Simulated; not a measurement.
# P2K4Be, HSE06: a self-consistent calculation at fixed positions

Program: an electronic-structure code (development build), plane waves with its own PAW datasets. The cell matches entry 8104383 of the Crystallography Open Database, at 1.005 times its volume per atom.

## Input

Lengths are in Å, energies in eV and positions fractional. Keys for the starting density, mixing and convergence are left out.

```yaml
crystal:
  lattice:
    - [5.596789, 0.0, 0.0]
    - [-2.798395, 4.846962, 0.0]
    - [0.0, -3.231305, 8.390507]
  atoms:
    - { symbol: P, position: [0.07885, 0.1577, 0.23655] }
    - { symbol: P, position: [0.92115, 0.8423, 0.76345] }
    - { symbol: K, position: [0.37662, 0.75324, 0.12986] }
    - { symbol: K, position: [0.62338, 0.24676, 0.87014] }
    - { symbol: K, position: [0.20862, 0.41724, 0.62586] }
    - { symbol: K, position: [0.79138, 0.58276, 0.37414] }
    - { symbol: Be, position: [0.0, 0.0, 0.0] }
kpoints:
  mp_grid: { grid: [2, 3, 1], shift: [0, 0, 0] }
magnetization:
  spin_polarized: false
scf:
  occupations: { method: fermi_dirac }
hamiltonian:
  pseudopotentials: { kind: paw }
  xc: hse06
basis:
  ecutwfc: 420
```

## Result

The hybrid ran on the mesh above. Its free energy and density were then corrected to a 4×4×2 mesh, by adding the change that a PBE run showed between the two meshes.

- Free energy: -7762.7751 eV per cell, -1108.9679 eV per atom (its zero depends on the PAW datasets)
- Valence electrons: 48
- k-points at the start of the run: 4
- Spin: not polarised

Electrons near each atom are the smooth valence density's integral over a sphere (radii in Å: P 1.39, K 1.40, Be 1.31). The spheres may overlap, only waves up to 11 Å⁻¹ are summed, and the values aren't ionic charges.

| Atom | Electrons |
|---|---|
| P 1 | 4.47 |
| P 2 | 4.47 |
| K 3 | 7.84 |
| K 4 | 7.84 |
| K 5 | 7.84 |
| K 6 | 7.84 |
| Be 7 | 2.18 |

Long-wave Fourier components of the smooth valence density, as its integral over the cell times exp(-iG·r), in electrons:

| h k l | d, Å | Re | Im |
|---|---|---|---|
| 0 0 1 | 8.390 | 2.22 | 0.00 |
| 0 1 -1 | 4.760 | 1.50 | 0.00 |
| 1 0 0 | 4.760 | 1.50 | 0.00 |
| 1 -1 0 | 4.760 | 1.50 | 0.00 |
| 1 -1 1 | 4.523 | -6.30 | 0.00 |
| 0 1 0 | 4.523 | -6.30 | 0.00 |
| 1 0 -1 | 4.523 | -6.30 | 0.00 |
| 0 0 2 | 4.195 | -6.51 | 0.00 |
| 1 -1 -1 | 3.840 | -7.42 | 0.00 |
| 0 1 -2 | 3.840 | -7.43 | 0.00 |
| 1 0 1 | 3.840 | -7.42 | 0.00 |
| 0 1 1 | 3.492 | 16.4 | 0.00 |
| 1 -1 2 | 3.492 | 16.4 | 0.00 |
| 1 0 -2 | 3.492 | 16.4 | 0.00 |

This state isn't known to be the ground state.
